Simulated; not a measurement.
# Nd2S2Yb3P3, r2SCAN: a self-consistent calculation at fixed positions

Program: an electronic-structure code (development build), plane waves with its own PAW datasets. The cell is a stack of two films. It was generated, and needn't be a real material.

## Input

Lengths are in Å, energies in eV and positions fractional. Keys for the starting density, mixing and convergence are left out.

```yaml
crystal:
  lattice:
    - [3.860388, -0.001843, 0.002524]
    - [1.93179, -3.300653, -0.044664]
    - [0.010795, 0.226784, 16.715015]
  atoms:
    - { symbol: Nd, position: [0.697541, 0.320274, 0.04887] }
    - { symbol: Nd, position: [0.131223, 0.617324, 0.237695] }
    - { symbol: S, position: [0.377871, 0.000191, 0.12919] }
    - { symbol: S, position: [0.67599, 0.308237, 0.341657] }
    - { symbol: Yb, position: [0.976107, 0.782137, 0.467148] }
    - { symbol: Yb, position: [0.297524, 0.058902, 0.657514] }
    - { symbol: Yb, position: [0.668249, 0.417379, 0.86369] }
    - { symbol: P, position: [0.710526, 0.526697, 0.575508] }
    - { symbol: P, position: [0.947381, 0.813879, 0.748186] }
    - { symbol: P, position: [0.371153, 0.107735, 0.930054] }
kpoints:
  mp_grid: { grid: [5, 6, 1], shift: [0.0, 0.5, 0.5] }
magnetization:
  spin_polarized: false
scf:
  occupations: { method: gaussian, width: 0.0937 }
  lower_state_search: standard
hamiltonian:
  pseudopotentials: { kind: paw }
  xc: r2scan
basis:
  ecutwfc: 500
```

## Result

- Free energy: -60203.9134 eV per cell, -6020.3913 eV per atom (its zero depends on the PAW datasets)
- Energy extrapolated to zero smearing: -60203.8293 eV per cell
- Valence electrons: 127
- k-points at the start of the run: 15
- Spin: not polarised

Electrons near each atom are the smooth valence density's integral over a sphere (radii in Å: Nd 1.40, S 1.32, Yb 1.40, P 1.39). The spheres may overlap, only waves up to 11 Å⁻¹ are summed, and the values aren't ionic charges.

| Atom | Electrons |
|---|---|
| Nd 1 | 11.79 |
| Nd 2 | 11.65 |
| S 3 | 5.70 |
| S 4 | 5.47 |
| Yb 5 | 22.07 |
| Yb 6 | 22.45 |
| Yb 7 | 22.39 |
| P 8 | 4.95 |
| P 9 | 4.61 |
| P 10 | 4.99 |

Long-wave Fourier components of the smooth valence density, as its integral over the cell times exp(-iG·r), in electrons:

| h k l | d, Å | Re | Im |
|---|---|---|---|
| 0 0 1 | 16.710 | -5.74 | 15.1 |
| 0 0 2 | 8.355 | 4.83 | 0.80 |
| 0 0 3 | 5.570 | -8.36 | 4.67 |
| 0 0 4 | 4.178 | -12.1 | 14.6 |
| 0 0 5 | 3.342 | -19.9 | -50.5 |
| 1 1 0 | 3.333 | 11.3 | -0.81 |
| 1 0 0 | 3.330 | 2.42 | 4.71 |
| 0 1 0 | 3.299 | -1.55 | -1.52 |
| 1 1 -1 | 3.277 | -10.0 | -13.5 |
| 1 0 1 | 3.276 | -23.7 | 1.70 |
| 1 1 1 | 3.261 | 42.3 | -17.0 |
| 1 0 -1 | 3.257 | -22.6 | 30.4 |
| 0 1 -1 | 3.253 | -33.1 | -31.7 |
| 0 1 1 | 3.220 | -5.16 | -17.6 |

This state isn't known to be the ground state.
